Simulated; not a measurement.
# Na2Sb2C6, a composed functional: a self-consistent calculation at fixed positions

Program: an electronic-structure code (development build), plane waves with its own PAW datasets. The cell is a known structure type with other elements put in, at an estimated volume. It was generated, and needn't be a real material.

## Input

Lengths are in Å, energies in eV and positions fractional. Keys for the starting density, mixing and convergence are left out.

```yaml
crystal:
  lattice:
    - [2.675071, 4.633357, 0.0]
    - [-2.675071, 4.633357, 0.0]
    - [0.0, -3.088902, 5.359901]
  atoms:
    - { symbol: Na, position: [0.6391, 0.6391, 0.9173] }
    - { symbol: Na, position: [0.3609, 0.3609, 0.0827] }
    - { symbol: Sb, position: [0.83904, 0.83904, 0.51712] }
    - { symbol: Sb, position: [0.16096, 0.16096, 0.48288] }
    - { symbol: C, position: [0.8099, 0.0413, 0.2914] }
    - { symbol: C, position: [0.4402, 0.8099, 0.2914] }
    - { symbol: C, position: [0.0413, 0.4402, 0.2914] }
    - { symbol: C, position: [0.1901, 0.9587, 0.7086] }
    - { symbol: C, position: [0.5598, 0.1901, 0.7086] }
    - { symbol: C, position: [0.9587, 0.5598, 0.7086] }
kpoints:
  mp_grid: { grid: [3, 3, 2], shift: [0, 0, 0] }
magnetization:
  spin_polarized: false
scf:
  occupations: { method: fermi_dirac }
hamiltonian:
  pseudopotentials: { kind: paw }
  xc:
    exchange: pbe
    correlation: pbe
    exx: { coeff: 0.31, omega: 0.289 }
basis:
  ecutwfc: 420
```

## Result

The hybrid ran on the mesh above. Its free energy and density were then corrected to a 4×4×4 mesh, by adding the change that a PBE run showed between the two meshes.

- Free energy: -17425.8287 eV per cell, -1742.5829 eV per atom (its zero depends on the PAW datasets)
- Valence electrons: 72
- k-points at the start of the run: 10
- Spin: not polarised

Electrons near each atom are the smooth valence density's integral over a sphere (radii in Å: Na 1.40, Sb 1.40, C 1.06). The spheres may overlap, only waves up to 11 Å⁻¹ are summed, and the values aren't ionic charges.

| Atom | Electrons |
|---|---|
| Na 1 | 8.56 |
| Na 2 | 8.56 |
| Sb 3 | 14.43 |
| Sb 4 | 14.43 |
| C 5 | 3.67 |
| C 6 | 3.67 |
| C 7 | 3.67 |
| C 8 | 3.67 |
| C 9 | 3.67 |
| C 10 | 3.67 |

Long-wave Fourier components of the smooth valence density, as its integral over the cell times exp(-iG·r), in electrons:

| h k l | d, Å | Re | Im |
|---|---|---|---|
| 0 0 1 | 5.360 | -15.7 | 0.00 |
| 1 1 -1 | 4.452 | 4.71 | 0.00 |
| 0 1 0 | 4.452 | 4.72 | 0.00 |
| 1 0 0 | 4.452 | 4.72 | 0.00 |
| 0 1 -1 | 4.014 | -14.3 | 0.00 |
| 1 0 -1 | 4.014 | -14.3 | 0.00 |
| 1 1 0 | 4.014 | -14.3 | 0.00 |
| 0 1 1 | 3.036 | -22.6 | 0.00 |
| 1 0 1 | 3.036 | -22.6 | 0.00 |
| 1 1 -2 | 3.036 | -22.6 | 0.00 |
| 0 0 2 | 2.680 | 11.6 | 0.00 |
| 1 2 -1 | 2.675 | 23.2 | 0.00 |
| 1 -1 0 | 2.675 | 23.2 | 0.00 |
| 2 1 -1 | 2.675 | 23.2 | 0.00 |

This state isn't known to be the ground state.
